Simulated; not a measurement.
# Pd10Hf4, r2SCAN: a self-consistent calculation at fixed positions

Program: an electronic-structure code (development build), plane waves with its own PAW datasets. The cell is a known structure type with other elements put in, at an estimated volume. It was generated, and needn't be a real material.

## Input

Lengths are in Å, energies in eV and positions fractional. Keys for the starting density, mixing and convergence are left out.

```yaml
crystal:
  lattice:
    - [0.0, 5.501876, 0.0]
    - [6.562085, -2.750938, 0.0]
    - [3.665315, 2.750938, -5.504583]
  atoms:
    - { symbol: Pd, position: [0.2677, 0.7997, 0.7445] }
    - { symbol: Pd, position: [0.2125, 0.2003, 0.2555] }
    - { symbol: Hf, position: [0.7941, 0.1931, 0.5987] }
    - { symbol: Hf, position: [0.1997, 0.8069, 0.4013] }
    - { symbol: Hf, position: [0.7235, 0.5972, 0.1502] }
    - { symbol: Hf, position: [0.2765, 0.4028, 0.8498] }
    - { symbol: Pd, position: [0.7684, 0.794, 0.7434] }
    - { symbol: Pd, position: [0.7178, 0.206, 0.2566] }
    - { symbol: Pd, position: [0.2193, 0.5745, 0.1543] }
    - { symbol: Pd, position: [0.7991, 0.4255, 0.8457] }
    - { symbol: Pd, position: [0.7503, 0.0, 0.0] }
    - { symbol: Pd, position: [0.3048, 0.2032, 0.5928] }
    - { symbol: Pd, position: [0.6944, 0.7968, 0.4072] }
    - { symbol: Pd, position: [0.2492, 0.0, 0.0] }
kpoints:
  mp_grid: { grid: [5, 4, 3], shift: [0.5, 0.5, 0.5] }
magnetization:
  spin_polarized: false
scf:
  occupations: { method: fermi_dirac, width: 0.0856 }
  lower_state_search: "off"
hamiltonian:
  pseudopotentials: { kind: paw }
  xc: r2scan
basis:
  ecutwfc: 500
```

## Result

- Free energy: -132795.1650 eV per cell, -9485.3689 eV per atom (its zero depends on the PAW datasets)
- Energy extrapolated to zero smearing: -132795.0982 eV per cell
- Valence electrons: 284
- k-points at the start of the run: 30
- Spin: not polarised

Electrons near each atom are the smooth valence density's integral over a sphere (radii in Å: Pd 1.40, Hf 1.40). The spheres may overlap, only waves up to 11 Å⁻¹ are summed, and the values aren't ionic charges.

| Atom | Electrons |
|---|---|
| Pd 1 | 17.95 |
| Pd 2 | 17.95 |
| Hf 3 | 24.36 |
| Hf 4 | 24.36 |
| Hf 5 | 24.36 |
| Hf 6 | 24.36 |
| Pd 7 | 17.94 |
| Pd 8 | 17.94 |
| Pd 9 | 17.86 |
| Pd 10 | 17.86 |
| Pd 11 | 17.90 |
| Pd 12 | 17.81 |
| Pd 13 | 17.81 |
| Pd 14 | 17.91 |

Long-wave Fourier components of the smooth valence density, as its integral over the cell times exp(-iG·r), in electrons:

| h k l | d, Å | Re | Im |
|---|---|---|---|
| 0 1 1 | 5.807 | -13.7 | 0.00 |
| 0 0 1 | 5.505 | 10.3 | 0.00 |
| 0 1 0 | 5.462 | 9.39 | 0.00 |
| 1 0 1 | 4.972 | 0.56 | -0.10 |
| 1 -1 0 | 4.972 | 0.56 | -0.10 |
| 1 0 0 | 4.121 | 3.19 | -0.11 |
| 1 -1 1 | 4.121 | 3.20 | -0.11 |
| 1 -1 -1 | 3.371 | 23.3 | 2.05 |
| 1 0 2 | 3.371 | 23.3 | 2.05 |
| 1 1 1 | 3.351 | -24.8 | -2.55 |
| 1 -2 0 | 3.351 | -24.8 | -2.55 |
| 0 1 2 | 3.301 | 14.7 | 0.00 |
| 0 2 1 | 3.273 | 31.7 | 0.00 |
| 1 1 2 | 3.166 | -0.59 | 0.52 |

This state isn't known to be the ground state.
